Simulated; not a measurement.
# Yb4Ge8Ni4, r2SCAN: a self-consistent calculation at fixed positions

Program: an electronic-structure code (development build), plane waves with its own PAW datasets. The cell is strained, with displaced atoms. It was generated, and needn't be a real material.

## Input

Lengths are in Å, energies in eV and positions fractional. Keys for the starting density, mixing and convergence are left out.

```yaml
crystal:
  lattice:
    - [0.124978, 8.402297, -0.127615]
    - [4.294692, 0.060704, -0.016561]
    - [2.241696, 4.350755, -8.094172]
  atoms:
    - { symbol: Yb, position: [0.286817, 0.303716, 0.408199] }
    - { symbol: Yb, position: [0.703904, 0.718355, 0.584024] }
    - { symbol: Yb, position: [0.724871, 0.50065, 0.012702] }
    - { symbol: Yb, position: [0.269471, 0.493209, 0.002062] }
    - { symbol: Ge, position: [0.642172, 0.299997, 0.395564] }
    - { symbol: Ge, position: [0.952966, 0.282589, 0.394644] }
    - { symbol: Ge, position: [0.349153, 0.682509, 0.60623] }
    - { symbol: Ge, position: [0.033726, 0.694656, 0.618142] }
    - { symbol: Ge, position: [0.085945, 0.088085, 0.837119] }
    - { symbol: Ge, position: [0.927854, 0.909382, 0.14291] }
    - { symbol: Ge, position: [0.420064, 0.929945, 0.156662] }
    - { symbol: Ge, position: [0.584089, 0.075038, 0.852543] }
    - { symbol: Ni, position: [0.393378, 0.143339, 0.704767] }
    - { symbol: Ni, position: [0.899788, 0.135333, 0.70242] }
    - { symbol: Ni, position: [0.590428, 0.857709, 0.296509] }
    - { symbol: Ni, position: [0.088616, 0.838022, 0.307066] }
kpoints:
  mp_grid: { grid: [3, 4, 3], shift: [0.5, 0.5, 0.0] }
magnetization:
  spin_polarized: false
scf:
  occupations: { method: fermi_dirac }
  lower_state_search: standard
hamiltonian:
  pseudopotentials: { kind: paw }
  xc: r2scan
basis:
  ecutwfc: 500
```

## Result

- Free energy: -113037.4118 eV per cell, -7064.8382 eV per atom (its zero depends on the PAW datasets)
- Energy extrapolated to zero smearing: -113037.1448 eV per cell
- Valence electrons: 280
- k-points at the start of the run: 18
- Spin: not polarised

Electrons near each atom are the smooth valence density's integral over a sphere (radii in Å: Yb 1.40, Ge 1.40, Ni 1.38). The spheres may overlap, only waves up to 11 Å⁻¹ are summed, and the values aren't ionic charges.

| Atom | Electrons |
|---|---|
| Yb 1 | 22.14 |
| Yb 2 | 22.12 |
| Yb 3 | 21.99 |
| Yb 4 | 21.97 |
| Ge 5 | 13.10 |
| Ge 6 | 13.16 |
| Ge 7 | 13.13 |
| Ge 8 | 13.15 |
| Ge 9 | 13.09 |
| Ge 10 | 13.00 |
| Ge 11 | 13.27 |
| Ge 12 | 13.20 |
| Ni 13 | 17.92 |
| Ni 14 | 17.97 |
| Ni 15 | 17.89 |
| Ni 16 | 17.88 |

Long-wave Fourier components of the smooth valence density, as the integral over the cell of the density times exp(-iG·r), in electrons:

| h k l | d, Å | Re | Im |
|---|---|---|---|
| 0 0 1 | 8.019 | -24.9 | -1.23 |
| 1 0 1 | 7.532 | -8.06 | 2.49 |
| 1 0 0 | 7.349 | -7.56 | -0.89 |
| 1 0 2 | 4.572 | 4.24 | 3.58 |
| 1 0 -1 | 4.450 | -0.91 | -2.34 |
| 2 0 1 | 4.198 | -32.1 | -3.34 |
| 0 1 1 | 4.155 | 11.0 | 2.33 |
| 0 1 0 | 4.140 | 14.3 | 0.39 |
| 0 0 2 | 4.010 | -1.20 | -1.91 |
| 1 1 1 | 3.868 | 14.3 | -0.72 |
| 1 -1 0 | 3.779 | 20.0 | 2.97 |
| 2 0 2 | 3.766 | -12.9 | -0.33 |
| 2 0 0 | 3.675 | -10.1 | -1.32 |
| 1 1 2 | 3.512 | -6.86 | 2.02 |

This state isn't known to be the ground state. Spin polarisation was switched off, and a magnetic state may lie much lower.
